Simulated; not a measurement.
# Cr3O6, PBE: a self-consistent calculation at fixed positions

Program: an electronic-structure code (development build), plane waves with its own PAW datasets. The cell is a crystal's, with a point defect. It was generated, and needn't be a real material.

## Input

Lengths are in Å, energies in eV and positions fractional. Keys for the starting density, mixing and convergence are left out.

```yaml
crystal:
  lattice:
    - [4.878357, -0.027211, -0.018404]
    - [-2.462744, 4.368998, -0.068194]
    - [-2.463855, 1.383715, 4.502254]
  atoms:
    - { symbol: Cr, position: [0.158234, 0.863767, 0.451482] }
    - { symbol: Cr, position: [0.666944, 0.358113, 0.942674] }
    - { symbol: Cr, position: [0.860776, 0.179137, 0.561143] }
    - { symbol: O, position: [0.540266, 0.741605, 0.73204] }
    - { symbol: O, position: [0.267887, 0.0549, 0.758301] }
    - { symbol: O, position: [0.967536, 0.470437, 0.732172] }
    - { symbol: O, position: [0.42262, 0.250038, 0.242603] }
    - { symbol: O, position: [0.765298, 0.94091, 0.263639] }
    - { symbol: O, position: [0.05388, 0.555507, 0.23456] }
kpoints:
  mp_grid: { grid: [5, 4, 4], shift: [0.5, 0.5, 0.5] }
magnetization:
  spin_polarized: false
scf:
  occupations: { method: fermi_dirac }
  lower_state_search: "off"
hamiltonian:
  pseudopotentials: { kind: paw }
  xc: pbe
basis:
  ecutwfc: 420
```

## Result

- Free energy: -13535.8184 eV per cell, -1503.9798 eV per atom (its zero depends on the PAW datasets)
- Energy extrapolated to zero smearing: -13535.6289 eV per cell
- Valence electrons: 78
- k-points at the start of the run: 40
- Spin: not polarised

Electrons near each atom are the smooth valence density's integral over a sphere (radii in Å: Cr 1.40, O 0.95). The spheres may overlap, only waves up to 11 Å⁻¹ are summed, and the values aren't ionic charges.

| Atom | Electrons |
|---|---|
| Cr 1 | 14.37 |
| Cr 2 | 13.89 |
| Cr 3 | 13.99 |
| O 4 | 5.60 |
| O 5 | 5.63 |
| O 6 | 5.70 |
| O 7 | 5.56 |
| O 8 | 5.58 |
| O 9 | 5.57 |

Long-wave Fourier components of the smooth valence density, as its integral over the cell times exp(-iG·r), in electrons:

| h k l | d, Å | Re | Im |
|---|---|---|---|
| 0 0 1 | 4.517 | -11.2 | 4.67 |
| 0 1 0 | 4.189 | 4.44 | -9.14 |
| 1 -1 -1 | 4.065 | 6.23 | -5.88 |
| 1 0 0 | 4.015 | 7.58 | 6.77 |
| 1 -1 0 | 3.634 | -13.5 | -10.2 |
| 1 0 -1 | 3.631 | -11.0 | 10.2 |
| 0 1 1 | 3.604 | -11.7 | -9.90 |
| 0 1 -1 | 2.721 | -18.0 | -3.29 |
| 1 -1 -2 | 2.641 | -20.1 | -7.51 |
| 1 0 1 | 2.615 | -17.2 | 4.70 |
| 1 -2 -1 | 2.506 | 12.3 | 3.98 |
| 1 1 0 | 2.482 | 11.9 | -3.63 |
| 2 -1 -1 | 2.439 | 14.0 | -0.67 |
| 1 0 -2 | 2.308 | 0.80 | 9.02 |

This state isn't known to be the ground state.
